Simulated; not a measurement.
# CuYbO2, PBEsol: a self-consistent calculation at fixed positions

Program: an electronic-structure code (development build), plane waves with its own PAW datasets. The cell is a known structure type with other elements put in, at an estimated volume. It was generated, and needn't be a real material.

## Input

Lengths are in Å, energies in eV and positions fractional. Keys for the starting density, mixing and convergence are left out.

```yaml
crystal:
  lattice:
    - [1.696099, 2.937728, 0.0]
    - [-1.696099, 2.937728, 0.0]
    - [0.0, -1.958485, 5.317248]
  atoms:
    - { symbol: Cu, position: [0.0, 0.0, 0.0] }
    - { symbol: Yb, position: [0.5, 0.5, 0.5] }
    - { symbol: O, position: [0.108, 0.108, 0.324] }
    - { symbol: O, position: [0.892, 0.892, 0.676] }
kpoints:
  mp_grid: { grid: [6, 6, 4], shift: [0.5, 0.5, 0.0] }
magnetization:
  spin_polarized: false
scf:
  occupations: { method: fermi_dirac }
  lower_state_search: "off"
hamiltonian:
  pseudopotentials: { kind: paw }
  xc: pbesol
basis:
  ecutwfc: 420
```

## Result

- Free energy: -21389.8655 eV per cell, -5347.4664 eV per atom (its zero depends on the PAW datasets)
- Energy extrapolated to zero smearing: -21389.7545 eV per cell
- Valence electrons: 55
- k-points at the start of the run: 45
- Spin: not polarised

Electrons near each atom are the smooth valence density's integral over a sphere (radii in Å: Cu 1.40, Yb 1.40, O 0.95). The spheres may overlap, only waves up to 11 Å⁻¹ are summed, and the values aren't ionic charges.

| Atom | Electrons |
|---|---|
| Cu 1 | 19.58 |
| Yb 2 | 22.50 |
| O 3 | 5.83 |
| O 4 | 5.83 |

Long-wave Fourier components of the smooth valence density, as its integral over the cell times exp(-iG·r), in electrons:

| h k l | d, Å | Re | Im |
|---|---|---|---|
| 0 0 1 | 5.317 | -8.48 | 0.00 |
| 0 1 0 | 2.889 | 5.07 | 0.00 |
| 1 0 0 | 2.889 | 5.07 | 0.00 |
| 1 1 -1 | 2.889 | 5.07 | 0.00 |
| 0 1 -1 | 2.757 | 31.2 | 0.00 |
| 1 0 -1 | 2.757 | 31.2 | 0.00 |
| 1 1 0 | 2.757 | 31.2 | 0.00 |
| 0 0 2 | 2.659 | 24.1 | 0.00 |
| 0 1 1 | 2.365 | 19.9 | 0.00 |
| 1 0 1 | 2.365 | 19.9 | 0.00 |
| 1 1 -2 | 2.365 | 19.9 | 0.00 |
| 0 1 -2 | 2.161 | -7.29 | 0.00 |
| 1 1 1 | 2.161 | -7.29 | 0.00 |
| 1 0 -2 | 2.161 | -7.29 | 0.00 |

This state isn't known to be the ground state.
